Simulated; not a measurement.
# Au2Eu2, PBEsol +U: a self-consistent calculation at fixed positions

Program: an electronic-structure code (development build), plane waves with its own PAW datasets. The cell is a known structure type with other elements put in, at an estimated volume. It was generated, and needn't be a real material.

## Input

Lengths are in Å, energies in eV and positions fractional. Keys for the starting density, mixing and convergence are left out.

```yaml
crystal:
  lattice:
    - [2.2996526, 3.98311104, 0.0]
    - [-2.2996526, 3.98311104, 0.0]
    - [0.0, 0.0, 5.87653469]
  atoms:
    - { symbol: Au, position: [0.0, 0.0, 0.0] }
    - { symbol: Au, position: [0.0, 0.0, 0.5] }
    - { symbol: Eu, position: [0.33333, 0.33334, 0.25], spin: 7, spin_axis: [0.0, 0.0, 1.0] }
    - { symbol: Eu, position: [0.66666, 0.66667, 0.75], spin: -7, spin_axis: [0.0, 0.0, 1.0] }
kpoints:
  mp_grid: { grid: [5, 5, 3], shift: [0.0, 0.0, 0.0] }
magnetization:
  noncollinear: true
  spin_orbit: false
scf:
  occupations: { method: methfessel_paxton, width: 0.1981 }
hamiltonian:
  pseudopotentials: { kind: paw }
  xc: pbesol
  hubbard:
    projectors: all-electron-ortho-atomic
    sites: [{ species: Eu, l: f, u_eff: 3.15 }]
basis:
  ecutwfc: 420
```

## Result

- Free energy: -43334.5262 eV per cell, -10833.6316 eV per atom (its zero depends on the PAW datasets)
- Energy extrapolated to zero smearing: -43334.5274 eV per cell
- Valence electrons: 72
- k-points at the start of the run: 14
- Spin: spinor wavefunctions
- Total spin moment of the cell: about (0.0, 0.0, 0.0) μB

Electrons near each atom are the smooth valence density's integral over a sphere (radii in Å: Au 1.40, Eu 1.40). The spheres may overlap, only waves up to 11 Å⁻¹ are summed, and the values aren't ionic charges. The spin moments are the program's own, under a smooth weight round each atom that overlaps its neighbours', so an atom can show some of a neighbour's spin and they needn't add up to the total.

| Atom | Electrons | Spin moment (x, y, z), μB |
|---|---|---|
| Au 1 | 17.93 | 0.00, 0.00, 0.00 |
| Au 2 | 17.93 | 0.00, 0.00, 0.00 |
| Eu 3 | 14.83 | 0.00, 0.00, 1.08 |
| Eu 4 | 14.83 | 0.00, 0.00, -1.08 |

Eigenvalues of the Hubbard occupation matrices (spin and orbital together):

- Eu 3 4f: 0.00 0.00 0.00 0.00 0.00 0.00 0.00 0.87 0.97 0.97 0.98 0.98 0.99 0.99
- Eu 4 4f: 0.00 0.00 0.00 0.00 0.00 0.00 0.00 0.87 0.97 0.97 0.98 0.98 0.99 0.99

Long-wave Fourier components of the smooth valence density, as the integral over the cell of the density times exp(-iG·r), in electrons:

| h k l | d, Å | Re | Im |
|---|---|---|---|
| 0 1 0 | 3.983 | 16.7 | 0.00 |
| 1 0 0 | 3.983 | 16.7 | 0.00 |
| 1 1 0 | 3.983 | 16.7 | 0.00 |
| 1 1 1 | 3.297 | 18.2 | 0.00 |
| 1 1 -1 | 3.297 | -18.2 | 0.00 |
| 0 1 1 | 3.297 | -18.2 | 0.00 |
| 0 1 -1 | 3.297 | 18.2 | 0.00 |
| 1 0 1 | 3.297 | -18.2 | 0.00 |
| 1 0 -1 | 3.297 | 18.2 | 0.00 |
| 0 0 2 | 2.938 | 3.81 | 0.00 |
| 0 1 2 | 2.365 | 25.6 | 0.00 |
| 0 1 -2 | 2.365 | 25.6 | 0.00 |
| 1 0 2 | 2.365 | 25.6 | 0.00 |
| 1 0 -2 | 2.365 | 25.6 | 0.00 |

This state isn't known to be the ground state.
